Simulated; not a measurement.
# Ti4C2S2, r2SCAN: a self-consistent calculation at fixed positions

Program: an electronic-structure code (development build), plane waves with its own PAW datasets. The cell is strained, with displaced atoms. It was generated, and needn't be a real material.

## Input

Lengths are in Å, energies in eV and positions fractional. Keys for the starting density, mixing and convergence are left out.

```yaml
crystal:
  lattice:
    - [1.60119, 2.885315, -0.018449]
    - [-1.614443, 2.892967, 0.000874]
    - [-0.06742, -0.035402, 11.889693]
  atoms:
    - { symbol: Ti, position: [0.281162, 0.386912, 0.086219] }
    - { symbol: Ti, position: [0.653209, 0.696431, 0.598349] }
    - { symbol: Ti, position: [0.364685, 0.348159, 0.396863] }
    - { symbol: Ti, position: [0.667918, 0.645761, 0.887599] }
    - { symbol: C, position: [0.033269, 0.987635, 0.992671] }
    - { symbol: C, position: [0.020896, 0.000351, 0.512276] }
    - { symbol: S, position: [0.665633, 0.660649, 0.256366] }
    - { symbol: S, position: [0.332793, 0.340359, 0.754306] }
kpoints:
  mp_grid: { grid: [6, 6, 2], shift: [0.5, 0.0, 0.0] }
magnetization:
  spin_polarized: false
scf:
  occupations: { method: fermi_dirac, width: 0.0408 }
  lower_state_search: "off"
hamiltonian:
  pseudopotentials: { kind: paw }
  xc: r2scan
basis:
  ecutwfc: 500
```

## Result

- Free energy: -12342.5500 eV per cell, -1542.8187 eV per atom (its zero depends on the PAW datasets)
- Energy extrapolated to zero smearing: -12342.5423 eV per cell
- Valence electrons: 68
- k-points at the start of the run: 36
- Spin: not polarised

Electrons near each atom are the smooth valence density's integral over a sphere (radii in Å: Ti 1.40, C 1.06, S 1.32). The spheres may overlap, only waves up to 11 Å⁻¹ are summed, and the values aren't ionic charges.

| Atom | Electrons |
|---|---|
| Ti 1 | 11.01 |
| Ti 2 | 11.13 |
| Ti 3 | 10.94 |
| Ti 4 | 11.12 |
| C 5 | 3.85 |
| C 6 | 3.83 |
| S 7 | 5.49 |
| S 8 | 5.60 |

Long-wave Fourier components of the smooth valence density, as its integral over the cell times exp(-iG·r), in electrons:

| h k l | d, Å | Re | Im |
|---|---|---|---|
| 0 0 1 | 11.889 | -0.01 | 1.74 |
| 0 0 2 | 5.944 | 10.0 | 1.74 |
| 0 0 3 | 3.963 | 0.82 | 0.15 |
| 0 0 4 | 2.972 | -12.6 | -5.55 |
| 1 1 0 | 2.889 | -9.56 | 0.13 |
| 0 1 0 | 2.815 | -13.6 | 2.06 |
| 1 1 -1 | 2.811 | -10.7 | 0.79 |
| 1 0 0 | 2.804 | -11.0 | -1.06 |
| 1 1 1 | 2.804 | 9.93 | -1.45 |
| 0 1 1 | 2.744 | -11.5 | 0.81 |
| 1 0 -1 | 2.737 | 12.5 | -1.22 |
| 0 1 -1 | 2.735 | 6.35 | -1.72 |
| 1 0 1 | 2.721 | -6.46 | -2.72 |
| 1 1 -2 | 2.605 | 2.44 | -1.07 |

This state isn't known to be the ground state.
